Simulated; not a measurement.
# TeK2Cl6, PBE with spin-orbit coupling: a self-consistent calculation at fixed positions

Program: an electronic-structure code (development build), plane waves with its own PAW datasets. The cell matches entry 1010188 of the Crystallography Open Database, at 1.048 times its volume per atom.

## Input

Lengths are in Å, energies in eV and positions fractional. Keys for the starting density, mixing and convergence are left out.

```yaml
crystal:
  lattice:
    - [0.0, 7.282088, 0.0]
    - [7.282088, 0.0, 0.0]
    - [3.641044, 3.641044, -5.149259]
  atoms:
    - { symbol: Te, position: [0.0, 0.0, 0.0] }
    - { symbol: K, position: [0.25, 0.75, 0.5] }
    - { symbol: K, position: [0.75, 0.25, 0.5] }
    - { symbol: Cl, position: [0.25, 0.25, 0.5] }
    - { symbol: Cl, position: [0.75, 0.75, 0.5] }
    - { symbol: Cl, position: [0.251, 0.251, 0.0] }
    - { symbol: Cl, position: [0.251, 0.749, 0.0] }
    - { symbol: Cl, position: [0.749, 0.749, 0.0] }
    - { symbol: Cl, position: [0.749, 0.251, 0.0] }
kpoints:
  mp_grid: { grid: [3, 3, 4], shift: [0.5, 0.5, 0.0] }
magnetization:
  noncollinear: true
  spin_orbit: true
scf:
  occupations: { method: methfessel_paxton, width: 0.0121 }
hamiltonian:
  pseudopotentials: { kind: paw_fr }
  xc: pbe
basis:
  ecutwfc: 420
```

## Result

- Free energy: -16546.5183 eV per cell, -1838.5020 eV per atom (its zero depends on the PAW datasets)
- Energy extrapolated to zero smearing: -16546.5183 eV per cell
- Valence electrons: 76
- k-points at the start of the run: 14
- Spin: spinor wavefunctions, with every site's spin moment under 0.01 μB

Electrons near each atom are the smooth valence density's integral over a sphere (radii in Å: Te 1.40, K 1.40, Cl 1.28). The spheres may overlap, only waves up to 11 Å⁻¹ are summed, and the values aren't ionic charges.

| Atom | Electrons |
|---|---|
| Te 1 | 13.79 |
| K 2 | 7.77 |
| K 3 | 7.77 |
| Cl 4 | 6.17 |
| Cl 5 | 6.17 |
| Cl 6 | 6.17 |
| Cl 7 | 6.17 |
| Cl 8 | 6.17 |
| Cl 9 | 6.17 |

Long-wave Fourier components of the smooth valence density, as its integral over the cell times exp(-iG·r), in electrons:

| h k l | d, Å | Re | Im |
|---|---|---|---|
| 0 1 0 | 5.946 | 13.2 | 0.00 |
| 0 1 1 | 5.946 | 13.2 | 0.00 |
| 1 0 0 | 5.946 | 13.2 | 0.00 |
| 1 0 1 | 5.946 | 13.2 | 0.00 |
| 0 0 1 | 5.149 | 9.89 | 0.00 |
| 1 1 1 | 5.149 | 9.88 | 0.00 |
| 1 -1 0 | 5.149 | 9.88 | 0.00 |
| 1 1 0 | 3.641 | 13.3 | 0.00 |
| 1 1 2 | 3.641 | 13.3 | 0.00 |
| 1 -1 1 | 3.641 | 13.3 | 0.00 |
| 1 -1 -1 | 3.641 | 13.3 | 0.00 |
| 0 2 1 | 3.641 | 13.3 | 0.00 |
| 2 0 1 | 3.641 | 13.3 | 0.00 |
| 0 1 2 | 3.105 | 9.37 | 0.00 |

This state isn't known to be the ground state.
